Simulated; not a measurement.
# Se8Cu4Sm4, a composed functional: a self-consistent calculation at fixed positions

Program: an electronic-structure code (development build), plane waves with its own PAW datasets. The cell is strained, with displaced atoms. It was generated, and needn't be a real material.

## Input

Lengths are in Å, energies in eV and positions fractional. Keys for the starting density, mixing and convergence are left out.

```yaml
crystal:
  lattice:
    - [6.670457, 0.012706, 0.063766]
    - [0.014073, 7.40575, -0.008319]
    - [-0.809513, -0.009578, 7.067205]
  atoms:
    - { symbol: Se, position: [0.084851, 0.398031, 0.264503] }
    - { symbol: Se, position: [0.902139, 0.905902, 0.213135] }
    - { symbol: Se, position: [0.886887, 0.628784, 0.698712] }
    - { symbol: Se, position: [0.097296, 0.120498, 0.790762] }
    - { symbol: Cu, position: [0.044171, 0.663234, 0.05709] }
    - { symbol: Cu, position: [0.89217, 0.172984, 0.461231] }
    - { symbol: Cu, position: [0.939197, 0.366077, 0.914485] }
    - { symbol: Cu, position: [0.093091, 0.850381, 0.544272] }
    - { symbol: Sm, position: [0.295023, 0.049657, 0.187488] }
    - { symbol: Sm, position: [0.718476, 0.549847, 0.332376] }
    - { symbol: Sm, position: [0.675019, 0.974267, 0.79862] }
    - { symbol: Sm, position: [0.253863, 0.453501, 0.706545] }
    - { symbol: Se, position: [0.588899, 0.274645, 0.00756] }
    - { symbol: Se, position: [0.392781, 0.777305, 0.494082] }
    - { symbol: Se, position: [0.427029, 0.715963, 0.004591] }
    - { symbol: Se, position: [0.541088, 0.188566, 0.494566] }
kpoints:
  mp_grid: { grid: [3, 3, 3], shift: [0.0, 0.5, 0.0] }
magnetization:
  spin_polarized: false
scf:
  occupations: { method: methfessel_paxton, width: 0.0175 }
hamiltonian:
  pseudopotentials: { kind: paw }
  xc: { exchange: r2scan, correlation: pbe }
basis:
  ecutwfc: 500
```

## Result

- Free energy: -103372.8467 eV per cell, -6460.8029 eV per atom (its zero depends on the PAW datasets)
- Energy extrapolated to zero smearing: -103372.8466 eV per cell
- Valence electrons: 268
- k-points at the start of the run: 14
- Spin: not polarised

Electrons near each atom are the smooth valence density's integral over a sphere (radii in Å: Se 1.40, Cu 1.40, Sm 1.40). The spheres may overlap, only waves up to 11 Å⁻¹ are summed, and the values aren't ionic charges.

| Atom | Electrons |
|---|---|
| Se 1 | 15.22 |
| Se 2 | 15.20 |
| Se 3 | 15.29 |
| Se 4 | 15.27 |
| Cu 5 | 18.56 |
| Cu 6 | 18.47 |
| Cu 7 | 18.68 |
| Cu 8 | 18.75 |
| Sm 9 | 13.66 |
| Sm 10 | 13.67 |
| Sm 11 | 13.67 |
| Sm 12 | 13.69 |
| Se 13 | 15.18 |
| Se 14 | 15.32 |
| Se 15 | 15.11 |
| Se 16 | 15.24 |

Long-wave Fourier components of the smooth valence density, as its integral over the cell times exp(-iG·r), in electrons:

| h k l | d, Å | Re | Im |
|---|---|---|---|
| 0 1 0 | 7.406 | 1.73 | -0.54 |
| 0 0 1 | 7.075 | -2.41 | 2.20 |
| 1 0 0 | 6.634 | 45.8 | -0.10 |
| 0 1 -1 | 5.121 | -26.1 | 0.20 |
| 1 0 -1 | 5.113 | 0.65 | -2.73 |
| 0 1 1 | 5.110 | -17.4 | -3.49 |
| 1 1 0 | 4.950 | 5.45 | -0.56 |
| 1 -1 0 | 4.933 | -30.0 | -3.84 |
| 1 0 1 | 4.606 | 2.80 | 2.31 |
| 1 1 -1 | 4.216 | -16.9 | 6.83 |
| 1 -1 -1 | 4.199 | 6.22 | 5.02 |
| 1 1 1 | 3.913 | -26.1 | -3.53 |
| 1 -1 1 | 3.909 | -24.6 | 0.65 |
| 0 2 0 | 3.703 | -23.0 | -6.62 |

This state isn't known to be the ground state.
